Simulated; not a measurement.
# TmRh2Ge2, r2SCAN: a self-consistent calculation at fixed positions

Program: an electronic-structure code (development build), plane waves with its own PAW datasets. The cell matches entry 1538023 of the Crystallography Open Database, at 1.031 times its volume per atom.

## Input

Lengths are in Å, energies in eV and positions fractional. Keys for the starting density, mixing and convergence are left out.

```yaml
crystal:
  lattice:
    - [0.0, 4.104671, 0.0]
    - [4.104671, 0.0, 0.0]
    - [2.052336, 2.052336, -5.116443]
  atoms:
    - { symbol: Tm, position: [0.0, 0.0, 0.0] }
    - { symbol: Rh, position: [0.75, 0.25, 0.5] }
    - { symbol: Rh, position: [0.25, 0.75, 0.5] }
    - { symbol: Ge, position: [0.375, 0.375, 0.25] }
    - { symbol: Ge, position: [0.625, 0.625, 0.75] }
kpoints:
  mp_grid: { grid: [5, 5, 4], shift: [0.0, 0.0, 0.0] }
magnetization:
  spin_polarized: false
scf:
  occupations: { method: fermi_dirac, width: 0.0145 }
hamiltonian:
  pseudopotentials: { kind: paw }
  xc: r2scan
basis:
  ecutwfc: 500
```

## Result

- Free energy: -34362.7493 eV per cell, -6872.5499 eV per atom (its zero depends on the PAW datasets)
- Energy extrapolated to zero smearing: -34362.7419 eV per cell
- Valence electrons: 85
- k-points at the start of the run: 51 (the crystal's symmetry wasn't imposed)
- Spin: not polarised

Electrons near each atom are the smooth valence density's integral over a sphere (radii in Å: Tm 1.40, Rh 1.40, Ge 1.40). The spheres may overlap, only waves up to 11 Å⁻¹ are summed, and the values aren't ionic charges.

| Atom | Electrons |
|---|---|
| Tm 1 | 20.90 |
| Rh 2 | 16.54 |
| Rh 3 | 16.54 |
| Ge 4 | 13.52 |
| Ge 5 | 13.52 |

Long-wave Fourier components of the smooth valence density, as its integral over the cell times exp(-iG·r), in electrons:

| h k l | d, Å | Re | Im |
|---|---|---|---|
| 0 0 1 | 5.116 | -9.13 | 0.00 |
| 0 1 1 | 3.810 | 2.34 | 0.00 |
| 1 0 1 | 3.810 | 2.34 | 0.00 |
| 0 1 0 | 3.810 | 2.34 | 0.00 |
| 1 0 0 | 3.810 | 2.34 | 0.00 |
| 1 -1 0 | 2.902 | 13.6 | 0.00 |
| 1 1 1 | 2.902 | 13.6 | 0.00 |
| 0 1 2 | 2.623 | 27.1 | 0.00 |
| 1 0 2 | 2.623 | 27.1 | 0.00 |
| 0 1 -1 | 2.623 | 27.1 | 0.00 |
| 1 0 -1 | 2.623 | 27.1 | 0.00 |
| 0 0 2 | 2.558 | 14.9 | 0.00 |
| 1 1 2 | 2.525 | 32.3 | 0.00 |
| 1 -1 1 | 2.525 | 32.3 | 0.00 |

This state isn't known to be the ground state.
